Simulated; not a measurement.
# Cs4N2As4, r2SCAN: a self-consistent calculation at fixed positions

Program: an electronic-structure code (development build), plane waves with its own PAW datasets. The cell is a known structure type with other elements put in, then strained and with its atoms displaced. It was generated, and needn't be a real material.

## Input

Lengths are in Å, energies in eV and positions fractional. Keys for the starting density, mixing and convergence are left out.

```yaml
crystal:
  lattice:
    - [0.067307, -0.084745, 6.747373]
    - [7.162533, -3.818329, 3.491755]
    - [7.050081, 3.732763, -3.34987]
  atoms:
    - { symbol: Cs, position: [0.351155, 0.003323, 0.683776] }
    - { symbol: Cs, position: [0.667423, 0.965299, 0.312479] }
    - { symbol: Cs, position: [0.171982, 0.710477, 0.046255] }
    - { symbol: Cs, position: [0.806724, 0.32991, 0.964808] }
    - { symbol: "N", position: [0.252777, 0.495656, 0.476431] }
    - { symbol: "N", position: [0.764269, 0.477291, 0.522577] }
    - { symbol: As, position: [0.337314, 0.774183, 0.425218] }
    - { symbol: As, position: [0.738218, 0.190372, 0.60123] }
    - { symbol: As, position: [0.188245, 0.429061, 0.774591] }
    - { symbol: As, position: [0.842396, 0.555948, 0.226286] }
kpoints:
  mp_grid: { grid: [4, 3, 3], shift: [0.5, 0.0, 0.5] }
magnetization:
  spin_polarized: false
scf:
  occupations: { method: fermi_dirac, width: 0.0621 }
  lower_state_search: "off"
hamiltonian:
  pseudopotentials: { kind: paw }
  xc: r2scan
basis:
  ecutwfc: 500
```

## Result

- Free energy: -42964.9467 eV per cell, -4296.4947 eV per atom (its zero depends on the PAW datasets)
- Energy extrapolated to zero smearing: -42964.8770 eV per cell
- Valence electrons: 106
- k-points at the start of the run: 18
- Spin: not polarised

Electrons near each atom are the smooth valence density's integral over a sphere (radii in Å: Cs 1.40, N 1.02, As 1.40). The spheres may overlap, only waves up to 11 Å⁻¹ are summed, and the values aren't ionic charges.

| Atom | Electrons |
|---|---|
| Cs 1 | 6.69 |
| Cs 2 | 6.69 |
| Cs 3 | 6.69 |
| Cs 4 | 6.69 |
| N 5 | 4.22 |
| N 6 | 4.24 |
| As 7 | 13.71 |
| As 8 | 13.68 |
| As 9 | 13.63 |
| As 10 | 13.68 |

Long-wave Fourier components of the smooth valence density, as its integral over the cell times exp(-iG·r), in electrons:

| h k l | d, Å | Re | Im |
|---|---|---|---|
| 0 1 1 | 7.105 | 18.5 | 1.19 |
| 0 1 0 | 6.640 | -18.8 | 0.81 |
| 0 0 1 | 6.576 | -20.5 | 1.37 |
| 1 1 0 | 6.140 | 2.60 | -2.70 |
| 1 0 -1 | 6.047 | 0.60 | 0.18 |
| 1 1 -1 | 5.068 | 1.13 | -0.51 |
| 1 0 0 | 4.943 | 2.99 | 1.36 |
| 1 2 0 | 4.171 | 24.3 | 0.31 |
| 1 0 -2 | 4.082 | -25.2 | 3.55 |
| 1 1 1 | 4.071 | -22.7 | 5.55 |
| 1 -1 -1 | 4.045 | 26.3 | -9.35 |
| 0 2 1 | 4.021 | -7.58 | 2.63 |
| 0 1 2 | 3.978 | -7.23 | 0.15 |
| 1 2 1 | 3.913 | 4.11 | 3.33 |

This state isn't known to be the ground state.
